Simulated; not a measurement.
# Ga4O6, PBE: a self-consistent calculation at fixed positions

Program: an electronic-structure code (development build), plane waves with its own PAW datasets. The cell is a known structure type with other elements put in, then strained and with its atoms displaced. It was generated, and needn't be a real material.

## Input

Lengths are in Å, energies in eV and positions fractional. Keys for the starting density, mixing and convergence are left out.

```yaml
crystal:
  lattice:
    - [2.539672, 4.529911, 0.059552]
    - [-2.461306, 4.484666, 0.002379]
    - [0.024275, -2.97334, 4.473099]
  atoms:
    - { symbol: Ga, position: [0.318041, 0.381175, 0.041543] }
    - { symbol: Ga, position: [0.1522, 0.115702, 0.414093] }
    - { symbol: Ga, position: [0.637097, 0.638071, 0.917848] }
    - { symbol: Ga, position: [0.841367, 0.882109, 0.566381] }
    - { symbol: O, position: [0.568065, 0.947674, 0.77813] }
    - { symbol: O, position: [0.24879, 0.580836, 0.749211] }
    - { symbol: O, position: [0.92647, 0.276306, 0.758302] }
    - { symbol: O, position: [0.483942, 0.039619, 0.265939] }
    - { symbol: O, position: [0.735002, 0.440468, 0.250237] }
    - { symbol: O, position: [0.05787, 0.755877, 0.240476] }
kpoints:
  mp_grid: { grid: [4, 5, 4], shift: [0.5, 0.5, 0.0] }
magnetization:
  spin_polarized: false
scf:
  occupations: { method: fermi_dirac }
  lower_state_search: "off"
hamiltonian:
  pseudopotentials: { kind: paw }
  xc: pbe
basis:
  ecutwfc: 420
```

## Result

- Free energy: -18538.6765 eV per cell, -1853.8677 eV per atom (its zero depends on the PAW datasets)
- Energy extrapolated to zero smearing: -18538.6765 eV per cell
- Valence electrons: 88
- k-points at the start of the run: 40
- Spin: not polarised

Electrons near each atom are the smooth valence density's integral over a sphere (radii in Å: Ga 1.40, O 0.95). The spheres may overlap, only waves up to 11 Å⁻¹ are summed, and the values aren't ionic charges.

| Atom | Electrons |
|---|---|
| Ga 1 | 12.82 |
| Ga 2 | 12.56 |
| Ga 3 | 13.21 |
| Ga 4 | 12.74 |
| O 5 | 5.74 |
| O 6 | 5.73 |
| O 7 | 5.81 |
| O 8 | 5.75 |
| O 9 | 5.67 |
| O 10 | 5.81 |

Long-wave Fourier components of the smooth valence density, as its integral over the cell times exp(-iG·r), in electrons:

| h k l | d, Å | Re | Im |
|---|---|---|---|
| 0 0 1 | 4.493 | 1.65 | 1.24 |
| 1 1 -1 | 4.256 | -1.15 | 0.56 |
| 1 0 0 | 4.220 | -0.33 | 0.81 |
| 0 1 0 | 4.115 | 0.94 | 2.08 |
| 1 1 0 | 3.770 | -9.29 | 0.53 |
| 0 1 -1 | 3.670 | -16.4 | 3.02 |
| 1 0 -1 | 3.643 | -9.00 | -0.28 |
| 1 0 1 | 2.711 | -25.2 | -3.86 |
| 1 1 -2 | 2.681 | -28.5 | 5.51 |
| 0 1 1 | 2.645 | -28.8 | -2.51 |
| 2 1 -1 | 2.595 | 21.8 | 1.46 |
| 1 2 -1 | 2.555 | 22.1 | -1.50 |
| 1 -1 0 | 2.500 | 18.2 | 3.87 |
| 1 1 1 | 2.327 | -2.39 | -0.21 |

This state isn't known to be the ground state.
